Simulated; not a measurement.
# Pr2Zn2Sb2, PBEsol: a self-consistent calculation at fixed positions

Program: an electronic-structure code (development build), plane waves with its own PAW datasets. The cell is a known structure type with other elements put in, at an estimated volume. It was generated, and needn't be a real material.

## Input

Lengths are in Å, energies in eV and positions fractional. Keys for the starting density, mixing and convergence are left out.

```yaml
crystal:
  lattice:
    - [4.468325, 0.0, 0.0]
    - [-2.234162, 3.869687, 0.0]
    - [0.0, 0.0, 10.334231]
  atoms:
    - { symbol: Pr, position: [0.0, 0.0, 0.0] }
    - { symbol: Pr, position: [0.0, 0.0, 0.5] }
    - { symbol: Zn, position: [0.3333, 0.6667, 0.75] }
    - { symbol: Zn, position: [0.6666, 0.3333, 0.25] }
    - { symbol: Sb, position: [0.3333, 0.6667, 0.25] }
    - { symbol: Sb, position: [0.6666, 0.3333, 0.75] }
kpoints:
  mp_grid: { grid: [5, 5, 2], shift: [0.0, 0.0, 0.5] }
magnetization:
  spin_polarized: false
scf:
  occupations: { method: cold, width: 0.0126 }
  lower_state_search: "off"
hamiltonian:
  pseudopotentials: { kind: paw }
  xc: pbesol
basis:
  ecutwfc: 420
```

## Result

- Free energy: -33061.2009 eV per cell, -5510.2002 eV per atom (its zero depends on the PAW datasets)
- Energy extrapolated to zero smearing: -33061.2007 eV per cell
- Valence electrons: 80
- k-points at the start of the run: 9
- Spin: not polarised

Electrons near each atom are the smooth valence density's integral over a sphere (radii in Å: Pr 1.40, Zn 1.40, Sb 1.40). The spheres may overlap, only waves up to 11 Å⁻¹ are summed, and the values aren't ionic charges.

| Atom | Electrons |
|---|---|
| Pr 1 | 10.29 |
| Pr 2 | 10.29 |
| Zn 3 | 11.34 |
| Zn 4 | 11.34 |
| Sb 5 | 13.21 |
| Sb 6 | 13.21 |

Long-wave Fourier components of the smooth valence density, as its integral over the cell times exp(-iG·r), in electrons:

| h k l | d, Å | Re | Im |
|---|---|---|---|
| 0 0 2 | 5.167 | -26.6 | 0.00 |
| 0 1 0 | 3.870 | -5.31 | 0.00 |
| 1 0 0 | 3.870 | -5.32 | -0.01 |
| 1 -1 0 | 3.870 | -5.32 | -0.01 |
| 0 1 1 | 3.624 | 1.66 | 0.00 |
| 0 1 -1 | 3.624 | -1.66 | 0.00 |
| 1 0 1 | 3.624 | -1.66 | 0.00 |
| 1 0 -1 | 3.624 | 1.66 | 0.00 |
| 1 -1 1 | 3.624 | 1.66 | 0.00 |
| 1 -1 -1 | 3.624 | -1.66 | 0.00 |
| 0 1 2 | 3.097 | 29.3 | 0.00 |
| 0 1 -2 | 3.097 | 29.3 | 0.00 |
| 1 0 2 | 3.097 | 29.3 | 0.01 |
| 1 0 -2 | 3.097 | 29.3 | 0.01 |

This state isn't known to be the ground state.
